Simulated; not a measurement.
# Ta2O9SrBa3, PBE: a self-consistent calculation at fixed positions

Program: an electronic-structure code (development build), plane waves with its own PAW datasets. The cell is a slab in vacuum. It was generated, and needn't be a real material.

## Input

Lengths are in Å, energies in eV and positions fractional. Keys for the starting density, mixing and convergence are left out.

```yaml
crystal:
  lattice:
    - [7.411427, 0.0, 0.0]
    - [0.06989, -5.851989, 0.0]
    - [0.0, 0.0, 13.634788]
  atoms:
    - { symbol: Ta, position: [0.169856, 0.544492, 0.168975] }
    - { symbol: Ta, position: [0.835816, 0.022547, 0.283867] }
    - { symbol: O, position: [0.333844, 0.783264, 0.10972] }
    - { symbol: O, position: [0.322207, 0.262426, 0.082302] }
    - { symbol: O, position: [0.346757, 0.559126, 0.285137] }
    - { symbol: O, position: [0.682995, 0.756119, 0.346971] }
    - { symbol: O, position: [0.6768, 0.025031, 0.14849] }
    - { symbol: O, position: [0.685269, 0.328376, 0.351265] }
    - { symbol: Sr, position: [0.509454, 0.05425, 0.02901] }
    - { symbol: Ba, position: [0.999652, 0.025235, 0.024357] }
    - { symbol: O, position: [0.994618, 0.795337, 0.222284] }
    - { symbol: O, position: [0.986307, 0.52923, 0.02631] }
    - { symbol: O, position: [0.006289, 0.300319, 0.226975] }
    - { symbol: Ba, position: [0.679102, 0.548674, 0.163081] }
    - { symbol: Ba, position: [0.327665, 0.02181, 0.287489] }
kpoints:
  mp_grid: { grid: [3, 3, 1], shift: [0.0, 0.0, 0.0] }
magnetization:
  spin_polarized: false
scf:
  occupations: { method: fermi_dirac }
  lower_state_search: "off"
hamiltonian:
  pseudopotentials: { kind: paw }
  xc: pbe
basis:
  ecutwfc: 420
```

## Result

- Free energy: -46373.5227 eV per cell, -3091.5682 eV per atom (its zero depends on the PAW datasets)
- Energy extrapolated to zero smearing: -46373.4979 eV per cell
- Valence electrons: 120
- k-points at the start of the run: 5
- Spin: not polarised

Electrons near each atom are the smooth valence density's integral over a sphere (radii in Å: Ta 1.40, O 0.95, Sr 1.40, Ba 1.40). The spheres may overlap, only waves up to 11 Å⁻¹ are summed, and the values aren't ionic charges.

| Atom | Electrons |
|---|---|
| Ta 1 | 11.19 |
| Ta 2 | 11.09 |
| O 3 | 5.66 |
| O 4 | 5.67 |
| O 5 | 5.55 |
| O 6 | 5.45 |
| O 7 | 5.67 |
| O 8 | 5.39 |
| Sr 9 | 8.68 |
| Ba 10 | 7.32 |
| O 11 | 5.75 |
| O 12 | 5.49 |
| O 13 | 5.65 |
| Ba 14 | 7.37 |
| Ba 15 | 7.33 |

Long-wave Fourier components of the smooth valence density, as its integral over the cell times exp(-iG·r), in electrons:

| h k l | d, Å | Re | Im |
|---|---|---|---|
| 0 0 1 | 13.635 | 37.3 | -83.3 |
| 1 0 0 | 7.411 | 4.72 | 1.95 |
| 0 0 2 | 6.817 | -22.9 | -22.0 |
| 1 0 1 | 6.511 | 8.06 | -14.6 |
| 1 0 -1 | 6.511 | 2.51 | -7.98 |
| 0 1 0 | 5.852 | 6.88 | 1.73 |
| 0 1 1 | 5.378 | 6.82 | -2.59 |
| 0 1 -1 | 5.378 | -1.23 | 0.10 |
| 1 0 2 | 5.017 | -20.1 | -7.72 |
| 1 0 -2 | 5.017 | 9.17 | 0.02 |
| 1 1 0 | 4.620 | -3.07 | 12.6 |
| 1 -1 0 | 4.566 | -7.43 | 10.3 |
| 0 0 3 | 4.545 | 11.5 | 1.39 |
| 0 1 2 | 4.440 | 6.23 | -0.48 |

This state isn't known to be the ground state.
